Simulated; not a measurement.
# Fe2Na2O4, PBE with spin-orbit coupling: a self-consistent calculation at fixed positions

Program: an electronic-structure code (development build), plane waves with its own PAW datasets. The cell is a known structure type with other elements put in, at an estimated volume. It was generated, and needn't be a real material.

## Input

Lengths are in Å, energies in eV and positions fractional. Keys for the starting density, mixing and convergence are left out.

```yaml
crystal:
  lattice:
    - [1.491398, 0.861062, 5.432782]
    - [-1.491398, 2.583176, 0.0]
    - [1.491398, 4.30529, -5.432782]
  atoms:
    - { symbol: Fe, position: [0.0, 0.5, 0.5], spin: 4, spin_axis: [0.21034, 0.60719, -0.76621] }
    - { symbol: Fe, position: [0.5, 0.5, 0.0], spin: -4, spin_axis: [0.21034, 0.60719, -0.76621] }
    - { symbol: Na, position: [0.0, 0.0, 0.0] }
    - { symbol: Na, position: [0.5, 0.0, 0.5] }
    - { symbol: O, position: [0.47, 0.235, 0.765] }
    - { symbol: O, position: [0.97, 0.235, 0.265] }
    - { symbol: O, position: [0.03, 0.765, 0.735] }
    - { symbol: O, position: [0.53, 0.765, 0.235] }
kpoints:
  mp_grid: { grid: [4, 7, 4], shift: [0.5, 0.0, 0.0] }
magnetization:
  noncollinear: true
  spin_orbit: true
scf:
  occupations: { method: gaussian, width: 0.1539 }
hamiltonian:
  pseudopotentials: { kind: paw_fr }
  xc: pbe
basis:
  ecutwfc: 420
```

## Result

- Free energy: -14205.0374 eV per cell, -1775.6297 eV per atom (its zero depends on the PAW datasets)
- Energy extrapolated to zero smearing: -14205.0284 eV per cell
- Valence electrons: 74
- k-points at the start of the run: 56
- Spin: spinor wavefunctions
- Total spin moment of the cell: about (0.0, 0.0, 0.0) μB

Electrons near each atom are the smooth valence density's integral over a sphere (radii in Å: Fe 1.40, Na 1.40, O 0.95). The spheres may overlap, only waves up to 11 Å⁻¹ are summed, and the values aren't ionic charges. The spin moments are the program's own, under a smooth weight round each atom that overlaps its neighbours', so an atom can show some of a neighbour's spin and they needn't add up to the total.

| Atom | Electrons | Spin moment (x, y, z), μB |
|---|---|---|
| Fe 1 | 15.80 | -1.26, 3.33, -0.78 |
| Fe 2 | 15.80 | 1.26, -3.33, 0.78 |
| Na 3 | 8.54 | -0.01, 0.02, 0.00 |
| Na 4 | 8.54 | 0.01, -0.02, 0.00 |
| O 5 | 5.68 | 0.07, -0.19, 0.04 |
| O 6 | 5.68 | -0.07, 0.19, -0.04 |
| O 7 | 5.68 | -0.07, 0.19, -0.04 |
| O 8 | 5.68 | 0.07, -0.19, 0.04 |

Long-wave Fourier components of the smooth valence density, as its integral over the cell times exp(-iG·r), in electrons:

| h k l | d, Å | Re | Im |
|---|---|---|---|
| 1 0 -1 | 5.433 | -18.3 | 0.00 |
| 2 0 -2 | 2.716 | 19.6 | 0.00 |
| 1 0 1 | 2.551 | -6.42 | 0.00 |
| 0 1 0 | 2.551 | -6.42 | 0.00 |
| 0 1 2 | 2.551 | -6.42 | 0.00 |
| 0 0 2 | 2.462 | 16.9 | 0.00 |
| 1 -1 -1 | 2.462 | 16.9 | 0.00 |
| 1 1 1 | 2.462 | 16.9 | 0.00 |
| 2 0 0 | 2.182 | 42.0 | 0.00 |
| 1 1 -1 | 2.182 | 42.1 | 0.00 |
| 1 -1 -3 | 2.182 | 42.1 | 0.00 |
| 2 1 0 | 2.025 | -0.67 | 0.00 |
| 1 0 -3 | 2.025 | -0.69 | 0.00 |
| 2 -1 -2 | 2.025 | -0.67 | 0.00 |

This state isn't known to be the ground state.
